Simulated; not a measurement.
# NiCeC2, HSE06: a self-consistent calculation at fixed positions

Program: an electronic-structure code (development build), plane waves with its own PAW datasets. The cell is a known structure type with other elements put in, at an estimated volume. It was generated, and needn't be a real material.

## Input

Lengths are in Å, energies in eV and positions fractional. Keys for the starting density, mixing and convergence are left out.

```yaml
crystal:
  lattice:
    - [-3.681601, 0.0, 0.0]
    - [0.0, -2.339329, 3.13614]
    - [0.0, 2.339329, 3.13614]
  atoms:
    - { symbol: Ni, position: [0.5, 0.612, 0.612] }
    - { symbol: Ce, position: [0.0, 0.0, 0.0] }
    - { symbol: C, position: [0.5, 0.149, 0.455] }
    - { symbol: C, position: [0.5, 0.455, 0.149] }
kpoints:
  mp_grid: { grid: [3, 3, 3], shift: [0, 0, 0] }
magnetization:
  spin_polarized: false
scf:
  occupations: { method: cold, width: 0.0623 }
hamiltonian:
  pseudopotentials: { kind: paw }
  xc: hse06
basis:
  ecutwfc: 420
```

## Result

The hybrid ran on the mesh above. Its free energy and density were then corrected to a 5×5×5 mesh, by adding the change that a PBE run showed between the two meshes.

- Free energy: -12918.6919 eV per cell, -3229.6730 eV per atom (its zero depends on the PAW datasets)
- Valence electrons: 38
- k-points at the start of the run: 8
- Spin: not polarised

Electrons near each atom are the smooth valence density's integral over a sphere (radii in Å: Ni 1.38, Ce 1.40, C 1.06). The spheres may overlap, only waves up to 11 Å⁻¹ are summed, and the values aren't ionic charges.

| Atom | Electrons |
|---|---|
| Ni 1 | 18.24 |
| Ce 2 | 9.28 |
| C 3 | 4.06 |
| C 4 | 4.06 |

Long-wave Fourier components of the smooth valence density, as its integral over the cell times exp(-iG·r), in electrons:

| h k l | d, Å | Re | Im |
|---|---|---|---|
| 0 0 1 | 3.750 | -6.25 | 6.63 |
| 0 1 0 | 3.750 | -6.25 | 6.63 |
| 1 0 0 | 3.682 | -14.3 | 0.00 |
| 0 1 1 | 3.136 | 3.10 | -10.9 |
| 1 0 1 | 2.627 | 13.9 | -6.10 |
| 1 0 -1 | 2.627 | 13.9 | 6.10 |
| 1 1 0 | 2.627 | 13.9 | -6.10 |
| 1 -1 0 | 2.627 | 13.9 | 6.10 |
| 1 1 1 | 2.387 | 3.48 | 9.73 |
| 1 -1 -1 | 2.387 | 3.48 | -9.73 |
| 0 1 -1 | 2.339 | 13.0 | 0.00 |
| 1 1 -1 | 1.974 | -8.14 | 0.00 |
| 1 -1 1 | 1.974 | -8.14 | 0.00 |
| 0 1 2 | 1.909 | 7.27 | 9.34 |

This state isn't known to be the ground state.
